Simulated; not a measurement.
# PbOTm3, r2SCAN: a self-consistent calculation at fixed positions

Program: an electronic-structure code (development build), plane waves with its own PAW datasets. The cell is a known structure type with other elements put in, then strained and with its atoms displaced. It was generated, and needn't be a real material.

## Input

Lengths are in Å, energies in eV and positions fractional. Keys for the starting density, mixing and convergence are left out.

```yaml
crystal:
  lattice:
    - [4.85593, 0.162354, 0.130681]
    - [0.162354, 4.928538, -0.110822]
    - [0.130681, -0.110822, 5.183333]
  atoms:
    - { symbol: Pb, position: [0.960314, 0.996434, 0.039108] }
    - { symbol: O, position: [0.474831, 0.461577, 0.469448] }
    - { symbol: Tm, position: [0.991856, 0.53938, 0.554496] }
    - { symbol: Tm, position: [0.493686, 0.931295, 0.491297] }
    - { symbol: Tm, position: [0.481183, 0.479846, 0.001876] }
kpoints:
  mp_grid: { grid: [4, 4, 4], shift: [0.0, 0.5, 0.5] }
magnetization:
  spin_polarized: false
scf:
  occupations: { method: fermi_dirac, width: 0.0132 }
hamiltonian:
  pseudopotentials: { kind: paw }
  xc: r2scan
basis:
  ecutwfc: 500
```

## Result

- Free energy: -51259.6791 eV per cell, -10251.9358 eV per atom (its zero depends on the PAW datasets)
- Energy extrapolated to zero smearing: -51259.6534 eV per cell
- Valence electrons: 89
- k-points at the start of the run: 32
- Spin: not polarised

Electrons near each atom are the smooth valence density's integral over a sphere (radii in Å: Pb 1.40, O 0.95, Tm 1.40). The spheres may overlap, only waves up to 11 Å⁻¹ are summed, and the values aren't ionic charges.

| Atom | Electrons |
|---|---|
| Pb 1 | 12.16 |
| O 2 | 5.66 |
| Tm 3 | 20.93 |
| Tm 4 | 20.95 |
| Tm 5 | 20.88 |

Long-wave Fourier components of the smooth valence density, as its integral over the cell times exp(-iG·r), in electrons:

| h k l | d, Å | Re | Im |
|---|---|---|---|
| 0 0 1 | 5.174 | -13.0 | 1.53 |
| 0 1 0 | 4.917 | -14.8 | 9.46 |
| 1 0 0 | 4.843 | -14.0 | -0.21 |
| 0 1 -1 | 3.650 | -2.36 | -4.57 |
| 1 0 1 | 3.635 | -2.91 | 6.56 |
| 1 1 0 | 3.574 | -2.42 | 4.01 |
| 0 1 1 | 3.484 | -4.99 | -19.3 |
| 1 0 -1 | 3.443 | -3.10 | -5.07 |
| 1 -1 0 | 3.338 | -1.81 | 2.84 |
| 1 1 1 | 2.949 | 45.9 | 1.11 |
| 1 1 -1 | 2.932 | 46.8 | 15.2 |
| 1 -1 1 | 2.898 | 48.4 | -6.74 |
| 1 -1 -1 | 2.721 | 42.2 | 6.71 |
| 0 0 2 | 2.587 | 49.4 | -9.31 |

This state isn't known to be the ground state.
